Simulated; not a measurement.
# O8Er2Cr2, PBE: a self-consistent calculation at fixed positions

Program: an electronic-structure code (development build), plane waves with its own PAW datasets. The cell matches entry 1531650 of the Crystallography Open Database, at 1.005 times its volume per atom.

## Input

Lengths are in Å, energies in eV and positions fractional. Keys for the starting density, mixing and convergence are left out.

```yaml
crystal:
  lattice:
    - [-3.53653645, 3.53653645, 3.10536145]
    - [3.53653645, -3.53653645, 3.10536145]
    - [3.53653645, 3.53653645, -3.10536145]
  atoms:
    - { symbol: O, position: [0.632, 0.199, 0.433] }
    - { symbol: O, position: [0.199, 0.266, 0.567] }
    - { symbol: O, position: [0.266, 0.199, 0.067] }
    - { symbol: O, position: [0.199, 0.632, 0.933] }
    - { symbol: O, position: [0.368, 0.801, 0.567] }
    - { symbol: O, position: [0.801, 0.368, 0.067] }
    - { symbol: O, position: [0.734, 0.801, 0.933] }
    - { symbol: O, position: [0.801, 0.734, 0.433] }
    - { symbol: Er, position: [0.875, 0.125, 0.75], spin: -3.0 }
    - { symbol: Er, position: [0.125, 0.875, 0.25], spin: -3.0 }
    - { symbol: Cr, position: [0.625, 0.375, 0.25], spin: 3.0 }
    - { symbol: Cr, position: [0.375, 0.625, 0.75], spin: 3.0 }
kpoints:
  mp_grid: { grid: [4, 4, 4], shift: [0.0, 0.0, 0.0] }
magnetization:
  spin_polarized: true
scf:
  occupations: { method: fermi_dirac }
hamiltonian:
  pseudopotentials: { kind: paw }
  xc: pbe
basis:
  ecutwfc: 420
```

## Result

- Free energy: -35480.2412 eV per cell, -2956.6868 eV per atom (its zero depends on the PAW datasets)
- Energy extrapolated to zero smearing: -35480.0910 eV per cell
- Valence electrons: 120
- k-points at the start of the run: 36 (the crystal's symmetry wasn't imposed)
- Spin: collinear
- Total spin moment of the cell: about -4.0 μB

Electrons near each atom are the smooth valence density's integral over a sphere (radii in Å: O 0.95, Er 1.40, Cr 1.40). The spheres may overlap, only waves up to 11 Å⁻¹ are summed, and the values aren't ionic charges. The spin moments are the program's own, from other spheres that don't overlap.

| Atom | Electrons | Spin moment, μB |
|---|---|---|
| O 1 | 5.73 | -0.01 |
| O 2 | 5.73 | -0.01 |
| O 3 | 5.73 | -0.01 |
| O 4 | 5.73 | -0.01 |
| O 5 | 5.73 | -0.01 |
| O 6 | 5.73 | -0.01 |
| O 7 | 5.73 | -0.01 |
| O 8 | 5.73 | -0.01 |
| Er 9 | 20.00 | -2.73 |
| Er 10 | 20.00 | -2.73 |
| Cr 11 | 16.17 | 0.59 |
| Cr 12 | 16.17 | 0.59 |

Long-wave Fourier components of the smooth valence density, as its integral over the cell times exp(-iG·r), in electrons:

| h k l | d, Å | Re | Im |
|---|---|---|---|
| 0 1 0 | 4.667 | 7.61 | 0.00 |
| 0 1 -1 | 4.667 | -7.61 | 0.00 |
| 1 0 0 | 4.667 | 7.61 | 0.00 |
| 1 0 -1 | 4.667 | 7.61 | 0.00 |
| 1 -1 1 | 3.537 | -58.4 | 0.01 |
| 1 -1 -1 | 3.537 | 58.4 | 0.01 |
| 0 1 1 | 2.819 | -3.12 | -0.01 |
| 0 1 -2 | 2.819 | 3.12 | -0.01 |
| 1 0 1 | 2.819 | 3.12 | 0.01 |
| 1 0 -2 | 2.819 | 3.12 | -0.01 |
| 1 -2 0 | 2.819 | 3.11 | -0.01 |
| 1 -2 1 | 2.819 | 3.11 | 0.01 |
| 2 -1 0 | 2.819 | 3.11 | 0.01 |
| 2 -1 -1 | 2.819 | -3.11 | 0.01 |

This state isn't known to be the ground state. An open f shell has many self-consistent states, and a run often ends in a higher one.
